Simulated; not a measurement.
# Mo, PBE: a self-consistent calculation at fixed positions

Program: an electronic-structure code (development build), plane waves with its own PAW datasets. The system is an isolated atom, molecule or cluster in a periodic box.

## Input

Lengths are in Å, energies in eV and positions fractional. Keys for the starting density, mixing and convergence are left out.

```yaml
crystal:
  lattice:
    - [6.527323, 0.0, 0.0]
    - [0.0, 8.79947, 0.0]
    - [0.0, 0.0, 7.913248]
  atoms:
    - { symbol: Mo, position: [0.176063, 0.220295, 0.761333] }
kpoints:
  mp_grid: { grid: [1, 1, 1], shift: [0.0, 0.0, 0.0] }
magnetization:
  spin_polarized: false
scf:
  occupations: { method: fermi_dirac }
  lower_state_search: "off"
hamiltonian:
  pseudopotentials: { kind: paw }
  xc: pbe
basis:
  ecutwfc: 420
```

## Result

- Free energy: -4946.1655 eV per cell, -4946.1655 eV per atom (its zero depends on the PAW datasets)
- Energy extrapolated to zero smearing: -4945.7582 eV per cell
- Valence electrons: 14
- k-points at the start of the run: 1
- Spin: not polarised

Electrons near each atom are the smooth valence density's integral over a sphere (radii in Å: Mo 1.40). The spheres may overlap, only waves up to 11 Å⁻¹ are summed, and the values aren't ionic charges.

| Atom | Electrons |
|---|---|
| Mo 1 | 12.05 |

Long-wave Fourier components of the smooth valence density, as its integral over the cell times exp(-iG·r), in electrons:

| h k l | d, Å | Re | Im |
|---|---|---|---|
| 0 1 0 | 8.800 | 2.38 | -12.6 |
| 0 0 1 | 7.913 | 0.89 | 12.5 |
| 1 0 0 | 6.527 | 5.34 | -10.6 |
| 0 1 1 | 5.884 | 11.5 | 1.34 |
| 0 1 -1 | 5.884 | -11.2 | -2.96 |
| 1 1 0 | 5.242 | -8.80 | -6.71 |
| 1 -1 0 | 5.242 | 10.6 | 3.04 |
| 1 0 1 | 5.035 | 10.0 | 4.17 |
| 1 0 -1 | 5.035 | -9.35 | -5.55 |
| 0 2 0 | 4.400 | -9.57 | -3.75 |
| 1 1 1 | 4.370 | 5.57 | -8.50 |
| 1 1 -1 | 4.370 | -6.72 | 7.62 |
| 1 -1 1 | 4.370 | -2.09 | 9.94 |
| 1 -1 -1 | 4.370 | 3.48 | -9.54 |

This state isn't known to be the ground state.
